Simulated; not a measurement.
# Ag2S6Ta2, PBE: a self-consistent calculation at fixed positions

Program: an electronic-structure code (development build), plane waves with its own PAW datasets. The cell is strained, with displaced atoms. It was generated, and needn't be a real material.

## Input

Lengths are in Å, energies in eV and positions fractional. Keys for the starting density, mixing and convergence are left out.

```yaml
crystal:
  lattice:
    - [3.383564, 0.002937, -0.04262]
    - [1.685666, -7.088097, -0.045669]
    - [0.097836, -0.026847, -7.69886]
  atoms:
    - { symbol: Ag, position: [0.972148, 0.019192, 0.742774] }
    - { symbol: Ag, position: [0.022525, 0.975839, 0.217919] }
    - { symbol: S, position: [0.84994, 0.240393, 0.031762] }
    - { symbol: S, position: [0.056789, 0.807359, 0.517512] }
    - { symbol: S, position: [0.684873, 0.628906, 0.851123] }
    - { symbol: S, position: [0.349914, 0.35479, 0.332945] }
    - { symbol: Ta, position: [0.274074, 0.484519, 0.010853] }
    - { symbol: Ta, position: [0.747761, 0.527867, 0.477759] }
    - { symbol: S, position: [0.631924, 0.687596, 0.181884] }
    - { symbol: S, position: [0.341151, 0.305502, 0.70316] }
kpoints:
  mp_grid: { grid: [6, 3, 3], shift: [0.0, 0.0, 0.0] }
magnetization:
  spin_polarized: false
scf:
  occupations: { method: fermi_dirac, width: 0.0458 }
  lower_state_search: "off"
hamiltonian:
  pseudopotentials: { kind: paw }
  xc: pbe
basis:
  ecutwfc: 420
```

## Result

- Free energy: -40462.3590 eV per cell, -4046.2359 eV per atom (its zero depends on the PAW datasets)
- Energy extrapolated to zero smearing: -40462.3574 eV per cell
- Valence electrons: 100
- k-points at the start of the run: 28
- Spin: not polarised

Electrons near each atom are the smooth valence density's integral over a sphere (radii in Å: Ag 1.40, S 1.32, Ta 1.40). The spheres may overlap, only waves up to 11 Å⁻¹ are summed, and the values aren't ionic charges.

| Atom | Electrons |
|---|---|
| Ag 1 | 18.06 |
| Ag 2 | 18.07 |
| S 3 | 5.60 |
| S 4 | 5.45 |
| S 5 | 5.60 |
| S 6 | 5.57 |
| Ta 7 | 11.52 |
| Ta 8 | 11.14 |
| S 9 | 5.51 |
| S 10 | 5.27 |

Long-wave Fourier components of the smooth valence density, as its integral over the cell times exp(-iG·r), in electrons:

| h k l | d, Å | Re | Im |
|---|---|---|---|
| 0 0 1 | 7.697 | 3.90 | -2.55 |
| 0 1 0 | 7.089 | 4.08 | 0.65 |
| 0 1 1 | 5.233 | 5.54 | -1.60 |
| 0 1 -1 | 5.197 | -5.16 | -6.63 |
| 0 0 2 | 3.848 | -13.3 | -6.22 |
| 0 2 0 | 3.545 | 30.1 | 1.21 |
| 0 1 2 | 3.392 | -35.5 | -8.80 |
| 0 1 -2 | 3.372 | -35.7 | 11.5 |
| 1 0 0 | 3.292 | 23.3 | 1.93 |
| 1 1 0 | 3.289 | 25.5 | 1.42 |
| 0 2 1 | 3.228 | 9.37 | -2.51 |
| 0 2 -1 | 3.211 | -5.86 | -1.72 |
| 1 1 1 | 3.054 | 2.09 | 4.57 |
| 1 0 1 | 3.052 | -3.02 | -5.42 |

This state isn't known to be the ground state.
